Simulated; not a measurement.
# Ca4B4Pb2, a composed functional: a self-consistent calculation at fixed positions

Program: an electronic-structure code (development build), plane waves with its own PAW datasets. The cell is a known structure type with other elements put in, at an estimated volume. It was generated, and needn't be a real material.

## Input

Lengths are in Å, energies in eV and positions fractional. Keys for the starting density, mixing and convergence are left out.

```yaml
crystal:
  lattice:
    - [7.407909, 0.0, 0.0]
    - [0.0, 7.407909, 0.0]
    - [0.0, 0.0, 3.525531]
  atoms:
    - { symbol: Ca, position: [0.1733, 0.6733, 0.5] }
    - { symbol: Ca, position: [0.3267, 0.1733, 0.5] }
    - { symbol: Ca, position: [0.8267, 0.3267, 0.5] }
    - { symbol: Ca, position: [0.6733, 0.8267, 0.5] }
    - { symbol: B, position: [0.62284, 0.12284, 0.0] }
    - { symbol: B, position: [0.87716, 0.62284, 0.0] }
    - { symbol: B, position: [0.37716, 0.87716, 0.0] }
    - { symbol: B, position: [0.12284, 0.37716, 0.0] }
    - { symbol: Pb, position: [0.0, 0.0, 0.0] }
    - { symbol: Pb, position: [0.5, 0.5, 0.0] }
kpoints:
  mp_grid: { grid: [3, 3, 5], shift: [0.5, 0.5, 0.0] }
magnetization:
  spin_polarized: false
scf:
  occupations: { method: fermi_dirac }
  lower_state_search: "off"
hamiltonian:
  pseudopotentials: { kind: paw }
  xc:
    exchange: { pbe: { weight: 1.0, kappa: 1.187, mu: 0.2665 } }
    correlation: { pbe: { weight: 1.0, beta: 0.0724 } }
basis:
  ecutwfc: 420
```

## Result

- Free energy: -31946.4441 eV per cell, -3194.6444 eV per atom (its zero depends on the PAW datasets)
- Energy extrapolated to zero smearing: -31946.3443 eV per cell
- Valence electrons: 80
- k-points at the start of the run: 9
- Spin: not polarised

Electrons near each atom are the smooth valence density's integral over a sphere (radii in Å: Ca 1.40, B 1.15, Pb 1.40). The spheres may overlap, only waves up to 11 Å⁻¹ are summed, and the values aren't ionic charges.

| Atom | Electrons |
|---|---|
| Ca 1 | 8.56 |
| Ca 2 | 8.56 |
| Ca 3 | 8.56 |
| Ca 4 | 8.56 |
| B 5 | 2.33 |
| B 6 | 2.33 |
| B 7 | 2.33 |
| B 8 | 2.33 |
| Pb 9 | 12.09 |
| Pb 10 | 12.09 |

Long-wave Fourier components of the smooth valence density, as its integral over the cell times exp(-iG·r), in electrons:

| h k l | d, Å | Re | Im |
|---|---|---|---|
| 1 1 0 | 5.238 | 10.4 | 0.00 |
| 1 -1 0 | 5.238 | 10.4 | 0.00 |
| 0 2 0 | 3.704 | 3.26 | 0.00 |
| 2 0 0 | 3.704 | 3.26 | 0.00 |
| 0 0 1 | 3.526 | -1.47 | 0.00 |
| 1 2 0 | 3.313 | -13.1 | 0.00 |
| 1 -2 0 | 3.313 | 13.1 | 0.00 |
| 2 1 0 | 3.313 | 13.1 | 0.00 |
| 2 -1 0 | 3.313 | -13.1 | 0.00 |
| 1 1 1 | 2.925 | 16.8 | 0.00 |
| 1 1 -1 | 2.925 | 16.8 | 0.00 |
| 1 -1 1 | 2.925 | 16.8 | 0.00 |
| 1 -1 -1 | 2.925 | 16.8 | 0.00 |
| 2 2 0 | 2.619 | 19.4 | 0.00 |

This state isn't known to be the ground state.
